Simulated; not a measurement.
# HSnGaCa, PBE with spin-orbit coupling: a self-consistent calculation at fixed positions

Program: an electronic-structure code (development build), plane waves with its own PAW datasets. The cell is a known structure type with other elements put in, at an estimated volume. It was generated, and needn't be a real material.

## Input

Lengths are in Å, energies in eV and positions fractional. Keys for the starting density, mixing and convergence are left out.

```yaml
crystal:
  lattice:
    - [4.254502, 0.0, 0.0]
    - [-2.127251, 3.684511, 0.0]
    - [0.0, 0.0, 4.95303]
  atoms:
    - { symbol: H, position: [0.6667, 0.3333, 0.925] }
    - { symbol: Sn, position: [0.3333, 0.6667, 0.4337] }
    - { symbol: Ga, position: [0.6667, 0.3333, 0.5568] }
    - { symbol: Ca, position: [0.0, 0.0, 0.0] }
kpoints:
  mp_grid: { grid: [5, 5, 4], shift: [0.0, 0.0, 0.0] }
magnetization:
  noncollinear: true
  spin_orbit: true
scf:
  occupations: { method: fermi_dirac }
hamiltonian:
  pseudopotentials: { kind: paw_fr }
  xc: pbe
basis:
  ecutwfc: 420
```

## Result

- Free energy: -11643.4655 eV per cell, -2910.8664 eV per atom (its zero depends on the PAW datasets)
- Energy extrapolated to zero smearing: -11643.4606 eV per cell
- Valence electrons: 38
- k-points at the start of the run: 33
- Spin: spinor wavefunctions, with every site's spin moment under 0.01 μB

Electrons near each atom are the smooth valence density's integral over a sphere (radii in Å: H 0.66, Sn 1.40, Ga 1.40, Ca 1.40). The spheres may overlap, only waves up to 11 Å⁻¹ are summed, and the values aren't ionic charges.

| Atom | Electrons |
|---|---|
| H 1 | 0.65 |
| Sn 2 | 12.56 |
| Ga 3 | 12.32 |
| Ca 4 | 8.40 |

Long-wave Fourier components of the smooth valence density, as its integral over the cell times exp(-iG·r), in electrons:

| h k l | d, Å | Re | Im |
|---|---|---|---|
| 0 0 1 | 4.953 | -12.2 | -0.27 |
| 0 1 0 | 3.684 | -3.79 | -1.06 |
| 1 0 0 | 3.684 | -3.79 | 1.06 |
| 1 -1 0 | 3.684 | -3.80 | -1.06 |
| 0 1 1 | 2.956 | 18.9 | 0.30 |
| 0 1 -1 | 2.956 | 7.24 | 0.47 |
| 1 0 1 | 2.956 | 7.24 | -0.47 |
| 1 0 -1 | 2.956 | 18.9 | -0.30 |
| 1 -1 1 | 2.956 | 18.9 | 0.30 |
| 1 -1 -1 | 2.956 | 7.25 | 0.47 |
| 0 0 2 | 2.477 | 15.7 | 0.15 |
| 1 1 0 | 2.127 | 17.2 | 0.00 |
| 1 -2 0 | 2.127 | 17.2 | 0.00 |
| 2 -1 0 | 2.127 | 17.2 | 0.00 |

This state isn't known to be the ground state.
